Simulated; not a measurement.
# Zn2O2Ba2, r2SCAN0: a self-consistent calculation at fixed positions

Program: an electronic-structure code (development build), plane waves with its own PAW datasets. The cell is a known structure type with other elements put in, then strained and with its atoms displaced. It was generated, and needn't be a real material.

## Input

Lengths are in Å, energies in eV and positions fractional. Keys for the starting density, mixing and convergence are left out.

```yaml
crystal:
  lattice:
    - [4.375876, 0.001524, -0.025578]
    - [-2.186618, 3.783252, 0.01845]
    - [-0.051795, 0.013238, 8.858542]
  atoms:
    - { symbol: Zn, position: [0.318866, 0.648807, 0.758936] }
    - { symbol: Zn, position: [0.67788, 0.320444, 0.281466] }
    - { symbol: O, position: [0.331694, 0.672623, 0.258718] }
    - { symbol: O, position: [0.638607, 0.359804, 0.743107] }
    - { symbol: Ba, position: [0.976965, 0.967363, 0.01256] }
    - { symbol: Ba, position: [0.019856, 0.022097, 0.519692] }
kpoints:
  mp_grid: { grid: [3, 3, 1], shift: [0, 0, 0] }
magnetization:
  spin_polarized: false
scf:
  occupations: { method: fermi_dirac, width: 0.0187 }
hamiltonian:
  pseudopotentials: { kind: paw }
  xc: r2scan0
basis:
  ecutwfc: 500
```

## Result

The hybrid ran on the mesh above. Its free energy and density were then corrected to a 5×5×2 mesh, by adding the change that an r2SCAN run showed between the two meshes.

- Free energy: -19712.8169 eV per cell, -3285.4695 eV per atom (its zero depends on the PAW datasets)
- Valence electrons: 56
- k-points at the start of the run: 5
- Spin: not polarised

Electrons near each atom are the smooth valence density's integral over a sphere (radii in Å: Zn 1.40, O 0.95, Ba 1.40). The spheres may overlap, only waves up to 11 Å⁻¹ are summed, and the values aren't ionic charges.

| Atom | Electrons |
|---|---|
| Zn 1 | 11.08 |
| Zn 2 | 11.05 |
| O 3 | 5.46 |
| O 4 | 5.48 |
| Ba 5 | 7.30 |
| Ba 6 | 7.34 |

Long-wave Fourier components of the smooth valence density, as its integral over the cell times exp(-iG·r), in electrons:

| h k l | d, Å | Re | Im |
|---|---|---|---|
| 0 0 1 | 8.858 | -2.18 | 0.58 |
| 0 0 2 | 4.429 | -19.0 | 2.98 |
| 1 0 0 | 3.789 | -4.52 | -0.57 |
| 1 -1 0 | 3.787 | -4.64 | -0.11 |
| 0 1 0 | 3.784 | -5.95 | 0.01 |
| 1 -1 -1 | 3.497 | 6.87 | -1.50 |
| 1 0 -1 | 3.495 | -7.41 | -0.54 |
| 0 1 1 | 3.484 | -6.29 | 1.39 |
| 0 1 -1 | 3.476 | 7.67 | 5.77 |
| 1 0 1 | 3.473 | 9.08 | -1.47 |
| 1 -1 1 | 3.467 | -4.76 | 4.79 |
| 0 0 3 | 2.953 | 4.69 | -0.93 |
| 1 -1 -2 | 2.895 | 17.3 | 3.29 |
| 1 0 -2 | 2.892 | 19.3 | 4.26 |

This state isn't known to be the ground state.
